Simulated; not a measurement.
# S14C, PBE: a self-consistent calculation at fixed positions

Program: an electronic-structure code (development build), plane waves with its own PAW datasets. The cell is a slab in vacuum. It was generated, and needn't be a real material.

## Input

Lengths are in Å, energies in eV and positions fractional. Keys for the starting density, mixing and convergence are left out.

```yaml
crystal:
  lattice:
    - [7.268293, 0.0, 0.0]
    - [-0.180161, 10.752556, 0.0]
    - [0.0, 0.0, 20.99735159]
  atoms:
    - { symbol: S, position: [0.641031, 0.04337, 0.54722806] }
    - { symbol: S, position: [0.29933, 0.035177, 0.40535283] }
    - { symbol: S, position: [0.952075, 0.488422, 0.47269916] }
    - { symbol: S, position: [0.296196, 0.339861, 0.39693613] }
    - { symbol: S, position: [0.637258, 0.3257, 0.54599605] }
    - { symbol: S, position: [0.958442, 0.87837, 0.46881844] }
    - { symbol: S, position: [0.782085, 0.180505, 0.5806118] }
    - { symbol: S, position: [0.203655, 0.999584, 0.48961818] }
    - { symbol: S, position: [0.190208, 0.382325, 0.48791134] }
    - { symbol: S, position: [0.074171, 0.682059, 0.60306388] }
    - { symbol: S, position: [0.737652, 0.000359, 0.45741337] }
    - { symbol: S, position: [0.746068, 0.382904, 0.45806794] }
    - { symbol: C, position: [0.480428, 0.679939, 0.47255267] }
    - { symbol: S, position: [0.364304, 0.688436, 0.40888891] }
    - { symbol: S, position: [0.59172, 0.676509, 0.53102021] }
kpoints:
  mp_grid: { grid: [3, 2, 1], shift: [0.5, 0.5, 0.0] }
magnetization:
  spin_polarized: false
scf:
  occupations: { method: fermi_dirac }
hamiltonian:
  pseudopotentials: { kind: paw }
  xc: pbe
basis:
  ecutwfc: 420
```

## Result

- Free energy: -12872.8497 eV per cell, -858.1900 eV per atom (its zero depends on the PAW datasets)
- Energy extrapolated to zero smearing: -12872.6325 eV per cell
- Valence electrons: 88
- k-points at the start of the run: 3
- Spin: not polarised

Electrons near each atom are the smooth valence density's integral over a sphere (radii in Å: S 1.32, C 1.06). The spheres may overlap, only waves up to 11 Å⁻¹ are summed, and the values aren't ionic charges.

| Atom | Electrons |
|---|---|
| S 1 | 5.70 |
| S 2 | 5.31 |
| S 3 | 5.67 |
| S 4 | 5.09 |
| S 5 | 5.52 |
| S 6 | 5.28 |
| S 7 | 5.72 |
| S 8 | 5.44 |
| S 9 | 5.34 |
| S 10 | 4.79 |
| S 11 | 5.43 |
| S 12 | 5.69 |
| C 13 | 4.43 |
| S 14 | 5.64 |
| S 15 | 5.87 |

Long-wave Fourier components of the smooth valence density, as its integral over the cell times exp(-iG·r), in electrons:

| h k l | d, Å | Re | Im |
|---|---|---|---|
| 0 0 1 | 20.997 | -80.0 | -5.81 |
| 0 1 0 | 10.753 | 0.37 | -2.68 |
| 0 0 2 | 10.499 | 59.4 | 9.74 |
| 0 1 1 | 9.571 | -1.02 | 2.47 |
| 0 1 -1 | 9.571 | 0.11 | 2.56 |
| 0 1 2 | 7.512 | 0.57 | -2.10 |
| 0 1 -2 | 7.512 | 0.51 | -1.85 |
| 1 0 0 | 7.267 | -2.49 | 2.57 |
| 0 0 3 | 6.999 | -34.2 | -10.9 |
| 1 0 1 | 6.868 | -6.84 | -1.20 |
| 1 0 -1 | 6.868 | 11.3 | -6.89 |
| 1 -1 0 | 6.068 | -7.06 | 2.32 |
| 1 0 2 | 5.975 | 13.1 | 4.02 |
| 1 0 -2 | 5.975 | -16.0 | 10.6 |

This state isn't known to be the ground state.
